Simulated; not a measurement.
# K3Br3, a composed functional: a self-consistent calculation at fixed positions

Program: an electronic-structure code (development build), plane waves with its own PAW datasets. The cell is strained, with displaced atoms. It was generated, and needn't be a real material.

## Input

Lengths are in Å, energies in eV and positions fractional. Keys for the starting density, mixing and convergence are left out.

```yaml
crystal:
  lattice:
    - [2.369559, 4.037436, -0.018701]
    - [-4.681236, -0.03343, 0.056093]
    - [-0.154139, 0.029653, 12.55064]
  atoms:
    - { symbol: K, position: [0.98839, 0.96074, 0.43727] }
    - { symbol: K, position: [0.948488, 0.983783, 0.768278] }
    - { symbol: K, position: [0.002517, 0.008472, 0.085396] }
    - { symbol: Br, position: [0.642304, 0.263267, 0.606923] }
    - { symbol: Br, position: [0.709721, 0.297973, 0.936411] }
    - { symbol: Br, position: [0.643213, 0.313581, 0.262734] }
kpoints:
  mp_grid: { grid: [5, 5, 2], shift: [0.0, 0.0, 0.0] }
magnetization:
  spin_polarized: false
scf:
  occupations: { method: fermi_dirac, width: 0.0347 }
  lower_state_search: "off"
hamiltonian:
  pseudopotentials: { kind: paw }
  xc:
    exchange: { pbe: { weight: 1.0, kappa: 0.626, mu: 0.2039 } }
    correlation: { pbe: { weight: 1.0, beta: 0.085 } }
basis:
  ecutwfc: 420
```

## Result

- Free energy: -12901.3637 eV per cell, -2150.2273 eV per atom (its zero depends on the PAW datasets)
- Energy extrapolated to zero smearing: -12901.3637 eV per cell
- Valence electrons: 48
- k-points at the start of the run: 26
- Spin: not polarised

Electrons near each atom are the smooth valence density's integral over a sphere (radii in Å: K 1.40, Br 1.40). The spheres may overlap, only waves up to 11 Å⁻¹ are summed, and the values aren't ionic charges.

| Atom | Electrons |
|---|---|
| K 1 | 7.80 |
| K 2 | 7.82 |
| K 3 | 7.82 |
| Br 4 | 6.09 |
| Br 5 | 6.10 |
| Br 6 | 6.07 |

Long-wave Fourier components of the smooth valence density, as its integral over the cell times exp(-iG·r), in electrons:

| h k l | d, Å | Re | Im |
|---|---|---|---|
| 0 0 1 | 12.548 | 0.83 | 0.91 |
| 0 0 2 | 6.274 | 1.13 | -0.16 |
| 0 0 3 | 4.183 | -0.03 | -5.26 |
| 1 -1 0 | 4.070 | 9.36 | -8.87 |
| 1 0 0 | 4.020 | 11.8 | 13.6 |
| 0 1 0 | 4.019 | 15.1 | -10.9 |
| 1 -1 -1 | 3.893 | 2.27 | 2.69 |
| 0 1 1 | 3.854 | -0.17 | -0.11 |
| 1 -1 1 | 3.851 | -3.01 | 1.04 |
| 1 0 1 | 3.834 | -0.55 | 1.51 |
| 1 0 -1 | 3.823 | 3.74 | -0.20 |
| 0 1 -1 | 3.802 | -0.37 | -3.24 |
| 1 -1 -2 | 3.444 | 0.19 | -0.85 |
| 0 1 2 | 3.421 | -0.20 | -0.18 |

This state isn't known to be the ground state.
